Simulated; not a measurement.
# B2Co3HIr4Tm4, a composed functional: a self-consistent calculation at fixed positions

Program: an electronic-structure code (development build), plane waves with its own PAW datasets. The cell is a stack of two films. It was generated, and needn't be a real material.

## Input

Lengths are in Å, energies in eV and positions fractional. Keys for the starting density, mixing and convergence are left out.

```yaml
crystal:
  lattice:
    - [3.077424, 0.010508, 0.01017]
    - [-0.013357, -3.90499, -0.005628]
    - [0.057887, 0.025203, 17.455316]
  atoms:
    - { symbol: B, position: [0.309439, 0.294673, 0.19097] }
    - { symbol: B, position: [0.328352, 0.792076, 0.116955] }
    - { symbol: Co, position: [0.80983, 0.799217, 0.031564] }
    - { symbol: Co, position: [0.848479, 0.031499, 0.151569] }
    - { symbol: Co, position: [0.870874, 0.552935, 0.154568] }
    - { symbol: H, position: [0.370956, 0.286357, 0.04175] }
    - { symbol: Ir, position: [0.202604, 0.130059, 0.398758] }
    - { symbol: Ir, position: [0.153828, 0.144461, 0.563227] }
    - { symbol: Ir, position: [0.194236, 0.132127, 0.746379] }
    - { symbol: Ir, position: [0.138665, 0.118332, 0.928952] }
    - { symbol: Tm, position: [0.667103, 0.652916, 0.29736] }
    - { symbol: Tm, position: [0.701171, 0.642632, 0.482413] }
    - { symbol: Tm, position: [0.68146, 0.652441, 0.660555] }
    - { symbol: Tm, position: [0.685777, 0.639009, 0.846034] }
kpoints:
  mp_grid: { grid: [6, 5, 1], shift: [0.5, 0.5, 0.0] }
magnetization:
  spin_polarized: false
scf:
  occupations: { method: fermi_dirac }
  lower_state_search: "off"
hamiltonian:
  pseudopotentials: { kind: paw }
  xc:
    exchange: { pbe: { weight: 1.0, kappa: 1.155, mu: 0.1142 } }
    correlation: pbe
basis:
  ecutwfc: 420
```

## Result

- Free energy: -113739.0280 eV per cell, -8124.2163 eV per atom (its zero depends on the PAW datasets)
- Energy extrapolated to zero smearing: -113738.1571 eV per cell
- Valence electrons: 218
- k-points at the start of the run: 15
- Spin: not polarised

Electrons near each atom are the smooth valence density's integral over a sphere (radii in Å: B 1.15, Co 1.39, H 0.66, Ir 1.40, Tm 1.40). The spheres may overlap, only waves up to 11 Å⁻¹ are summed, and the values aren't ionic charges.

| Atom | Electrons |
|---|---|
| B 1 | 3.23 |
| B 2 | 3.55 |
| Co 3 | 16.82 |
| Co 4 | 18.84 |
| Co 5 | 18.96 |
| H 6 | 0.44 |
| Ir 7 | 15.88 |
| Ir 8 | 15.91 |
| Ir 9 | 15.84 |
| Ir 10 | 15.79 |
| Tm 11 | 21.03 |
| Tm 12 | 21.22 |
| Tm 13 | 21.10 |
| Tm 14 | 21.08 |

Long-wave Fourier components of the smooth valence density, as its integral over the cell times exp(-iG·r), in electrons:

| h k l | d, Å | Re | Im |
|---|---|---|---|
| 0 0 1 | 17.455 | -2.62 | -1.72 |
| 0 0 2 | 8.727 | -1.15 | -8.81 |
| 0 0 3 | 5.818 | -19.4 | -5.39 |
| 0 0 4 | 4.364 | -16.1 | 10.5 |
| 0 1 0 | 3.905 | -5.40 | 35.6 |
| 0 1 -1 | 3.813 | 5.59 | 2.65 |
| 0 1 1 | 3.808 | 18.3 | 6.69 |
| 0 1 -2 | 3.568 | 11.5 | 0.24 |
| 0 1 2 | 3.561 | 18.7 | -5.35 |
| 0 0 5 | 3.491 | -17.0 | 3.87 |
| 0 1 -3 | 3.247 | 9.13 | 16.3 |
| 0 1 3 | 3.238 | 8.03 | -3.62 |
| 1 0 0 | 3.077 | 12.5 | 51.3 |
| 1 0 1 | 3.034 | 34.9 | 1.98 |

This state isn't known to be the ground state.
